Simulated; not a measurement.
# PdAl2, ωPBEh: a self-consistent calculation at fixed positions

Program: an electronic-structure code (development build), plane waves with its own PAW datasets. The cell is a known structure type with other elements put in, at an estimated volume. It was generated, and needn't be a real material.

## Input

Lengths are in Å, energies in eV and positions fractional. Keys for the starting density, mixing and convergence are left out.

```yaml
crystal:
  lattice:
    - [0.0, 2.97331, 2.97331]
    - [2.97331, 0.0, 2.97331]
    - [2.97331, 2.97331, 0.0]
  atoms:
    - { symbol: Pd, position: [0.0, 0.0, 0.0] }
    - { symbol: Al, position: [0.25, 0.25, 0.25] }
    - { symbol: Al, position: [0.75, 0.75, 0.75] }
kpoints:
  mp_grid: { grid: [3, 3, 3], shift: [0, 0, 0] }
magnetization:
  spin_polarized: false
scf:
  occupations: { method: cold, width: 0.0246 }
hamiltonian:
  pseudopotentials: { kind: paw }
  xc: wpbeh
basis:
  ecutwfc: 420
```

## Result

The hybrid ran on the mesh above. Its free energy and density were then corrected to a 5×5×5 mesh, by adding the change that a PBE run showed between the two meshes.

- Free energy: -8051.6768 eV per cell, -2683.8923 eV per atom (its zero depends on the PAW datasets)
- Valence electrons: 24
- k-points at the start of the run: 4
- Spin: not polarised

Electrons near each atom are the smooth valence density's integral over a sphere (radii in Å: Pd 1.40, Al 1.40). The spheres may overlap, only waves up to 11 Å⁻¹ are summed, and the values aren't ionic charges.

| Atom | Electrons |
|---|---|
| Pd 1 | 17.65 |
| Al 2 | 2.13 |
| Al 3 | 2.13 |

Long-wave Fourier components of the smooth valence density, as its integral over the cell times exp(-iG·r), in electrons:

| h k l | d, Å | Re | Im |
|---|---|---|---|
| 0 1 0 | 3.433 | 12.8 | 0.00 |
| 1 0 0 | 3.433 | 12.8 | 0.00 |
| 1 1 1 | 3.433 | 12.8 | 0.00 |
| 0 0 1 | 3.433 | 12.8 | 0.00 |
| 0 1 1 | 2.973 | 10.7 | 0.00 |
| 1 0 1 | 2.973 | 10.7 | 0.00 |
| 1 1 0 | 2.973 | 10.7 | 0.00 |
| 1 1 2 | 2.102 | 7.69 | 0.00 |
| 1 2 1 | 2.102 | 7.69 | 0.00 |
| 1 -1 0 | 2.102 | 7.69 | 0.00 |
| 2 1 1 | 2.102 | 7.69 | 0.00 |
| 0 1 -1 | 2.102 | 7.69 | 0.00 |
| 1 0 -1 | 2.102 | 7.69 | 0.00 |
| 1 2 2 | 1.793 | 6.07 | 0.00 |

This state isn't known to be the ground state.
